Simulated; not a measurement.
# W2BiCuO7, r2SCAN: a self-consistent calculation at fixed positions

Program: an electronic-structure code (development build), plane waves with its own PAW datasets. The cell is a crystal's, with a point defect. It was generated, and needn't be a real material.

## Input

Lengths are in Å, energies in eV and positions fractional. Keys for the starting density, mixing and convergence are left out.

```yaml
crystal:
  lattice:
    - [5.793718, -0.037235, -0.014114]
    - [-2.046106, 5.992617, -0.132889]
    - [-0.152676, -2.30741, 4.741853]
  atoms:
    - { symbol: W, position: [0.034157, 0.616341, 0.389576] }
    - { symbol: W, position: [0.375428, 0.569661, 0.903151] }
    - { symbol: Bi, position: [0.704719, 0.062409, 0.610194] }
    - { symbol: Cu, position: [0.22341, 0.096018, 0.186481] }
    - { symbol: O, position: [0.164312, 0.810849, 0.188835] }
    - { symbol: O, position: [0.923679, 0.853153, 0.584009] }
    - { symbol: O, position: [0.199008, 0.417774, 0.125142] }
    - { symbol: O, position: [0.489347, 0.358335, 0.652359] }
    - { symbol: O, position: [0.677081, 0.833206, 0.076694] }
    - { symbol: O, position: [0.056936, 0.381854, 0.58475] }
    - { symbol: O, position: [0.365114, 0.815159, 0.66657] }
kpoints:
  mp_grid: { grid: [4, 4, 4], shift: [0.0, 0.5, 0.0] }
magnetization:
  spin_polarized: false
scf:
  occupations: { method: cold, width: 0.0626 }
  lower_state_search: "off"
hamiltonian:
  pseudopotentials: { kind: paw }
  xc: r2scan
basis:
  ecutwfc: 500
```

## Result

- Free energy: -43813.1728 eV per cell, -3983.0157 eV per atom (its zero depends on the PAW datasets)
- Energy extrapolated to zero smearing: -43813.1723 eV per cell
- Valence electrons: 104
- k-points at the start of the run: 32
- Spin: not polarised

Electrons near each atom are the smooth valence density's integral over a sphere (radii in Å: W 1.40, Bi 1.40, Cu 1.40, O 0.95). The spheres may overlap, only waves up to 11 Å⁻¹ are summed, and the values aren't ionic charges.

| Atom | Electrons |
|---|---|
| W 1 | 13.11 |
| W 2 | 13.19 |
| Bi 3 | 12.67 |
| Cu 4 | 18.71 |
| O 5 | 5.82 |
| O 6 | 5.87 |
| O 7 | 5.82 |
| O 8 | 5.76 |
| O 9 | 5.68 |
| O 10 | 5.70 |
| O 11 | 5.69 |

Long-wave Fourier components of the smooth valence density, as its integral over the cell times exp(-iG·r), in electrons:

| h k l | d, Å | Re | Im |
|---|---|---|---|
| 1 0 0 | 5.365 | 5.57 | -24.6 |
| 0 1 0 | 5.316 | 5.10 | 6.21 |
| 1 -1 0 | 4.782 | 1.03 | 6.74 |
| 0 1 -1 | 4.761 | -2.36 | 9.20 |
| 0 0 1 | 4.687 | -5.86 | -5.94 |
| 1 0 -1 | 3.932 | 7.95 | 2.08 |
| 1 -1 1 | 3.834 | -2.76 | -1.69 |
| 1 1 -1 | 3.339 | 15.4 | -30.6 |
| 1 0 1 | 3.230 | -29.1 | -30.6 |
| 1 1 0 | 3.218 | -4.99 | 10.0 |
| 1 -1 -1 | 3.009 | 32.6 | 10.4 |
| 1 -2 1 | 3.002 | 8.84 | -29.3 |
| 0 2 -1 | 2.968 | 15.9 | -3.97 |
| 0 1 1 | 2.915 | -2.17 | -6.92 |

This state isn't known to be the ground state.
